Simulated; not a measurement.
# In2Ag2Se4, a composed functional: a self-consistent calculation at fixed positions

Program: an electronic-structure code (development build), plane waves with its own PAW datasets. The cell is strained, with displaced atoms. It was generated, and needn't be a real material.

## Input

Lengths are in Å, energies in eV and positions fractional. Keys for the starting density, mixing and convergence are left out.

```yaml
crystal:
  lattice:
    - [-0.000577, 5.978571, 0.008175]
    - [6.000222, -0.000577, 0.004394]
    - [2.995612, 2.981164, -5.781088]
  atoms:
    - { symbol: In, position: [0.489954, 0.493932, 0.002543] }
    - { symbol: In, position: [0.250491, 0.753639, 0.49603] }
    - { symbol: Ag, position: [0.002074, 0.005234, 0.993949] }
    - { symbol: Ag, position: [0.753187, 0.253954, 0.509492] }
    - { symbol: Se, position: [0.36937, 0.384363, 0.764611] }
    - { symbol: Se, position: [0.634709, 0.136278, 0.226019] }
    - { symbol: Se, position: [0.887332, 0.901141, 0.753139] }
    - { symbol: Se, position: [0.159917, 0.585821, 0.26173] }
kpoints:
  mp_grid: { grid: [4, 4, 3], shift: [0.0, 0.0, 0.0] }
magnetization:
  spin_polarized: false
scf:
  occupations: { method: fermi_dirac }
  lower_state_search: "off"
hamiltonian:
  pseudopotentials: { kind: paw }
  xc: { exchange: r2scan, correlation: pbesol }
basis:
  ecutwfc: 500
```

## Result

- Free energy: -48406.2679 eV per cell, -6050.7835 eV per atom (its zero depends on the PAW datasets)
- Energy extrapolated to zero smearing: -48406.2674 eV per cell
- Valence electrons: 128
- k-points at the start of the run: 26
- Spin: not polarised

Electrons near each atom are the smooth valence density's integral over a sphere (radii in Å: In 1.40, Ag 1.40, Se 1.40). The spheres may overlap, only waves up to 11 Å⁻¹ are summed, and the values aren't ionic charges.

| Atom | Electrons |
|---|---|
| In 1 | 11.67 |
| In 2 | 11.46 |
| Ag 3 | 18.20 |
| Ag 4 | 18.13 |
| Se 5 | 15.28 |
| Se 6 | 15.23 |
| Se 7 | 15.24 |
| Se 8 | 15.33 |

Long-wave Fourier components of the smooth valence density, as the integral over the cell of the density times exp(-iG·r), in electrons:

| h k l | d, Å | Re | Im |
|---|---|---|---|
| 0 0 1 | 5.787 | 2.71 | 1.33 |
| 0 1 0 | 5.330 | 3.90 | -11.5 |
| 0 1 1 | 5.324 | 6.73 | 6.89 |
| 1 0 0 | 5.318 | 5.61 | 2.66 |
| 1 0 1 | 5.306 | 1.52 | -1.50 |
| 1 -1 0 | 4.236 | 1.26 | 8.34 |
| 1 1 1 | 4.235 | 0.57 | 6.80 |
| 1 1 0 | 3.422 | 48.5 | 46.2 |
| 1 -1 -1 | 3.419 | 41.4 | -45.1 |
| 1 -1 1 | 3.417 | 47.4 | 45.9 |
| 1 1 2 | 3.413 | 38.8 | -47.4 |
| 0 1 -1 | 3.247 | 7.52 | -1.42 |
| 1 0 -1 | 3.246 | 4.29 | -7.65 |
| 0 1 2 | 3.243 | 2.68 | -6.38 |

This state isn't known to be the ground state.
